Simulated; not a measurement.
# Zn2Pb2Eu2, PBE: a self-consistent calculation at fixed positions

Program: an electronic-structure code (development build), plane waves with its own PAW datasets. The cell is a known structure type with other elements put in, at an estimated volume. It was generated, and needn't be a real material.

## Input

Lengths are in Å, energies in eV and positions fractional. Keys for the starting density, mixing and convergence are left out.

```yaml
crystal:
  lattice:
    - [4.78375636, 0.0, 0.0]
    - [-2.39187818, 4.14285627, 0.0]
    - [0.0, 0.0, 9.68708084]
  atoms:
    - { symbol: Zn, position: [0.3333, 0.6667, 0.75] }
    - { symbol: Zn, position: [0.6666, 0.3333, 0.25] }
    - { symbol: Pb, position: [0.3333, 0.6667, 0.25] }
    - { symbol: Pb, position: [0.6666, 0.3333, 0.75] }
    - { symbol: Eu, position: [0.0, 0.0, 0.0] }
    - { symbol: Eu, position: [0.0, 0.0, 0.5] }
kpoints:
  mp_grid: { grid: [4, 4, 2], shift: [0.0, 0.0, 0.0] }
magnetization:
  spin_polarized: true
scf:
  occupations: { method: fermi_dirac }
hamiltonian:
  pseudopotentials: { kind: paw }
  xc: pbe
basis:
  ecutwfc: 420
```

## Result

- Free energy: -47985.6432 eV per cell, -7997.6072 eV per atom (its zero depends on the PAW datasets)
- Energy extrapolated to zero smearing: -47985.5585 eV per cell
- Valence electrons: 86
- k-points at the start of the run: 14
- Spin: collinear
- Total spin moment of the cell: about 14.1 μB

Electrons near each atom are the smooth valence density's integral over a sphere (radii in Å: Zn 1.40, Pb 1.40, Eu 1.40). The spheres may overlap, only waves up to 11 Å⁻¹ are summed, and the values aren't ionic charges. The spin moments are the program's own, from other spheres that don't overlap.

| Atom | Electrons | Spin moment, μB |
|---|---|---|
| Zn 1 | 11.14 | 0.00 |
| Zn 2 | 11.14 | 0.00 |
| Pb 3 | 12.13 | -0.02 |
| Pb 4 | 12.13 | -0.02 |
| Eu 5 | 14.71 | 6.90 |
| Eu 6 | 14.71 | 6.90 |

Long-wave Fourier components of the smooth valence density, as the integral over the cell of the density times exp(-iG·r), in electrons:

| h k l | d, Å | Re | Im |
|---|---|---|---|
| 0 0 2 | 4.843 | -15.8 | 0.00 |
| 0 1 0 | 4.143 | 4.59 | 0.00 |
| 1 0 0 | 4.143 | 4.58 | -0.01 |
| 1 -1 0 | 4.143 | 4.58 | -0.01 |
| 0 1 1 | 3.809 | -0.23 | 0.00 |
| 0 1 -1 | 3.809 | 0.23 | 0.00 |
| 1 0 1 | 3.809 | 0.23 | 0.00 |
| 1 0 -1 | 3.809 | -0.23 | 0.00 |
| 1 -1 1 | 3.809 | -0.23 | 0.00 |
| 1 -1 -1 | 3.809 | 0.23 | 0.00 |
| 0 1 2 | 3.148 | 36.7 | 0.00 |
| 0 1 -2 | 3.148 | 36.7 | 0.00 |
| 1 0 2 | 3.148 | 36.7 | 0.01 |
| 1 0 -2 | 3.148 | 36.7 | 0.01 |

This state isn't known to be the ground state.
